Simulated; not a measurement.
# Sr2NBr, a composed functional: a self-consistent calculation at fixed positions

Program: an electronic-structure code (development build), plane waves with its own PAW datasets. The cell matches entry 1528372 of the Crystallography Open Database, at 1.017 times its volume per atom.

## Input

Lengths are in Å, energies in eV and positions fractional. Keys for the starting density, mixing and convergence are left out.

```yaml
crystal:
  lattice:
    - [3.954774, 0.0, 0.0]
    - [-1.977387, 3.424937, 0.0]
    - [0.0, -2.283288, 7.320747]
  atoms:
    - { symbol: Sr, position: [0.2277, 0.4554, 0.6831] }
    - { symbol: Sr, position: [0.7723, 0.5446, 0.3169] }
    - { symbol: "N", position: [0.5, 0.0, 0.5] }
    - { symbol: Br, position: [0.0, 0.0, 0.0] }
kpoints:
  mp_grid: { grid: [5, 6, 3], shift: [0.5, 0.5, 0.5] }
magnetization:
  spin_polarized: false
scf:
  occupations: { method: fermi_dirac }
  lower_state_search: "off"
hamiltonian:
  pseudopotentials: { kind: paw }
  xc: { exchange: b88, correlation: lda }
basis:
  ecutwfc: 420
```

## Result

- Free energy: -10432.5482 eV per cell, -2608.1370 eV per atom (its zero depends on the PAW datasets)
- Energy extrapolated to zero smearing: -10432.5482 eV per cell
- Valence electrons: 32
- k-points at the start of the run: 45
- Spin: not polarised

Electrons near each atom are the smooth valence density's integral over a sphere (radii in Å: Sr 1.40, N 1.02, Br 1.40). The spheres may overlap, only waves up to 11 Å⁻¹ are summed, and the values aren't ionic charges.

| Atom | Electrons |
|---|---|
| Sr 1 | 8.12 |
| Sr 2 | 8.12 |
| N 3 | 4.72 |
| Br 4 | 6.20 |

Long-wave Fourier components of the smooth valence density, as its integral over the cell times exp(-iG·r), in electrons:

| h k l | d, Å | Re | Im |
|---|---|---|---|
| 0 0 1 | 7.321 | -5.83 | 0.00 |
| 0 0 2 | 3.660 | 0.56 | 0.00 |
| 0 1 -1 | 3.384 | 1.01 | 0.00 |
| 1 0 0 | 3.384 | 1.01 | 0.00 |
| 1 -1 0 | 3.384 | 1.01 | 0.00 |
| 0 1 0 | 3.270 | -2.62 | 0.00 |
| 1 0 -1 | 3.270 | -2.62 | 0.00 |
| 1 -1 1 | 3.270 | -2.62 | 0.00 |
| 0 1 -2 | 2.906 | 14.0 | 0.00 |
| 1 0 1 | 2.906 | 14.0 | 0.00 |
| 1 -1 -1 | 2.906 | 14.0 | 0.00 |
| 0 1 1 | 2.701 | 4.41 | 0.00 |
| 1 0 -2 | 2.701 | 4.41 | 0.00 |
| 1 -1 2 | 2.701 | 4.41 | 0.00 |

This state isn't known to be the ground state.
